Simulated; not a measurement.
# Ge4Tm2Ag4, PBE: a self-consistent calculation at fixed positions

Program: an electronic-structure code (development build), plane waves with its own PAW datasets. The cell is disordered. It was generated, and needn't be a real material.

## Input

Lengths are in Å, energies in eV and positions fractional. Keys for the starting density, mixing and convergence are left out.

```yaml
crystal:
  lattice:
    - [6.049157, 0.43224, -0.34781]
    - [-0.139484, 5.978275, 0.478338]
    - [-0.671125, -0.098711, 6.615154]
  atoms:
    - { symbol: Ge, position: [0.001391, 0.606171, 0.585321] }
    - { symbol: Ge, position: [0.125899, 0.939615, 0.274225] }
    - { symbol: Ge, position: [0.106201, 0.71442, 0.955832] }
    - { symbol: Ge, position: [0.417535, 0.272896, 0.772047] }
    - { symbol: Tm, position: [0.638502, 0.86046, 0.278875] }
    - { symbol: Tm, position: [0.525945, 0.759858, 0.768611] }
    - { symbol: Ag, position: [0.660967, 0.337627, 0.461387] }
    - { symbol: Ag, position: [0.198731, 0.386991, 0.268372] }
    - { symbol: Ag, position: [0.85518, 0.332655, 0.922717] }
    - { symbol: Ag, position: [0.042779, 0.049517, 0.649053] }
kpoints:
  mp_grid: { grid: [3, 3, 3], shift: [0.5, 0.5, 0.0] }
magnetization:
  spin_polarized: false
scf:
  occupations: { method: fermi_dirac }
  lower_state_search: "off"
hamiltonian:
  pseudopotentials: { kind: paw }
  xc: pbe
basis:
  ecutwfc: 420
```

## Result

- Free energy: -73364.5715 eV per cell, -7336.4571 eV per atom (its zero depends on the PAW datasets)
- Energy extrapolated to zero smearing: -73364.1692 eV per cell
- Valence electrons: 178
- k-points at the start of the run: 14
- Spin: not polarised

Electrons near each atom are the smooth valence density's integral over a sphere (radii in Å: Ge 1.40, Tm 1.40, Ag 1.40). The spheres may overlap, only waves up to 11 Å⁻¹ are summed, and the values aren't ionic charges.

| Atom | Electrons |
|---|---|
| Ge 1 | 12.82 |
| Ge 2 | 12.80 |
| Ge 3 | 12.89 |
| Ge 4 | 12.71 |
| Tm 5 | 20.83 |
| Tm 6 | 20.83 |
| Ag 7 | 18.01 |
| Ag 8 | 17.94 |
| Ag 9 | 17.98 |
| Ag 10 | 18.08 |

Long-wave Fourier components of the smooth valence density, as its integral over the cell times exp(-iG·r), in electrons:

| h k l | d, Å | Re | Im |
|---|---|---|---|
| 0 0 1 | 6.547 | -13.9 | 10.9 |
| 1 0 0 | 5.989 | 10.1 | 3.06 |
| 0 1 0 | 5.977 | -2.52 | 2.68 |
| 1 0 -1 | 4.825 | 6.75 | -4.05 |
| 0 1 1 | 4.588 | -3.75 | 0.75 |
| 1 1 0 | 4.351 | 0.58 | -9.37 |
| 0 1 -1 | 4.258 | -6.09 | 13.0 |
| 1 -1 0 | 4.119 | -2.11 | 6.18 |
| 1 0 1 | 4.101 | 0.01 | -8.75 |
| 1 -1 -1 | 3.775 | -28.8 | 15.4 |
| 1 1 -1 | 3.734 | -19.0 | -22.3 |
| 1 1 1 | 3.522 | 13.8 | 13.0 |
| 0 0 2 | 3.274 | -35.1 | 19.6 |
| 1 -1 1 | 3.256 | -3.92 | 5.79 |

This state isn't known to be the ground state.
